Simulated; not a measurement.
# Al6Ni4La2, a composed functional: a self-consistent calculation at fixed positions

Program: an electronic-structure code (development build), plane waves with its own PAW datasets. The cell is a slab in vacuum. It was generated, and needn't be a real material.

## Input

Lengths are in Å, energies in eV and positions fractional. Keys for the starting density, mixing and convergence are left out.

```yaml
crystal:
  lattice:
    - [5.159735, 0.0, 0.0]
    - [0.075331, 6.236469, 0.0]
    - [0.0, 0.0, 13.819285]
  atoms:
    - { symbol: Al, position: [0.778759, 0.598049, 0.223346] }
    - { symbol: Al, position: [0.264374, 0.685392, 0.306607] }
    - { symbol: Al, position: [0.246415, 0.946195, 0.026293] }
    - { symbol: Al, position: [0.748106, 0.114868, 0.045481] }
    - { symbol: Ni, position: [0.042998, 0.373207, 0.352675] }
    - { symbol: Ni, position: [0.537064, 0.894478, 0.167633] }
    - { symbol: Ni, position: [0.005506, 0.889432, 0.162577] }
    - { symbol: Ni, position: [0.530645, 0.375249, 0.345841] }
    - { symbol: Al, position: [0.757996, 0.176579, 0.237803] }
    - { symbol: Al, position: [0.274337, 0.087003, 0.284599] }
    - { symbol: La, position: [0.816021, 0.887352, 0.416877] }
    - { symbol: La, position: [0.258285, 0.418029, 0.108702] }
kpoints:
  mp_grid: { grid: [4, 3, 1], shift: [0.0, 0.5, 0.0] }
magnetization:
  spin_polarized: false
scf:
  occupations: { method: cold, width: 0.0175 }
  lower_state_search: "off"
hamiltonian:
  pseudopotentials: { kind: paw }
  xc: { exchange: rpw86, correlation: none }
basis:
  ecutwfc: 420
```

## Result

- Free energy: -38976.2700 eV per cell, -3248.0225 eV per atom (its zero depends on the PAW datasets)
- Energy extrapolated to zero smearing: -38976.2697 eV per cell
- Valence electrons: 112
- k-points at the start of the run: 7
- Spin: not polarised

Electrons near each atom are the smooth valence density's integral over a sphere (radii in Å: Al 1.40, Ni 1.38, La 1.40). The spheres may overlap, only waves up to 11 Å⁻¹ are summed, and the values aren't ionic charges.

| Atom | Electrons |
|---|---|
| Al 1 | 2.38 |
| Al 2 | 2.35 |
| Al 3 | 2.10 |
| Al 4 | 2.07 |
| Ni 5 | 17.68 |
| Ni 6 | 17.95 |
| Ni 7 | 17.95 |
| Ni 8 | 17.73 |
| Al 9 | 2.62 |
| Al 10 | 2.50 |
| La 11 | 8.15 |
| La 12 | 8.18 |

Long-wave Fourier components of the smooth valence density, as its integral over the cell times exp(-iG·r), in electrons:

| h k l | d, Å | Re | Im |
|---|---|---|---|
| 0 0 1 | 13.819 | 0.97 | -83.2 |
| 0 0 2 | 6.910 | -25.3 | 1.07 |
| 0 1 0 | 6.237 | 5.15 | -2.19 |
| 0 1 1 | 5.684 | 18.0 | 13.1 |
| 0 1 -1 | 5.684 | 20.5 | 18.9 |
| 1 0 0 | 5.159 | 2.70 | 1.26 |
| 1 0 1 | 4.833 | -1.30 | -7.83 |
| 1 0 -1 | 4.833 | -3.17 | -6.42 |
| 0 1 2 | 4.630 | 29.3 | -34.3 |
| 0 1 -2 | 4.630 | -32.3 | 31.8 |
| 0 0 3 | 4.606 | -1.05 | -20.3 |
| 1 0 2 | 4.134 | -1.67 | 1.12 |
| 1 0 -2 | 4.134 | 7.81 | -2.00 |
| 1 1 0 | 3.999 | -4.78 | 13.4 |

This state isn't known to be the ground state.
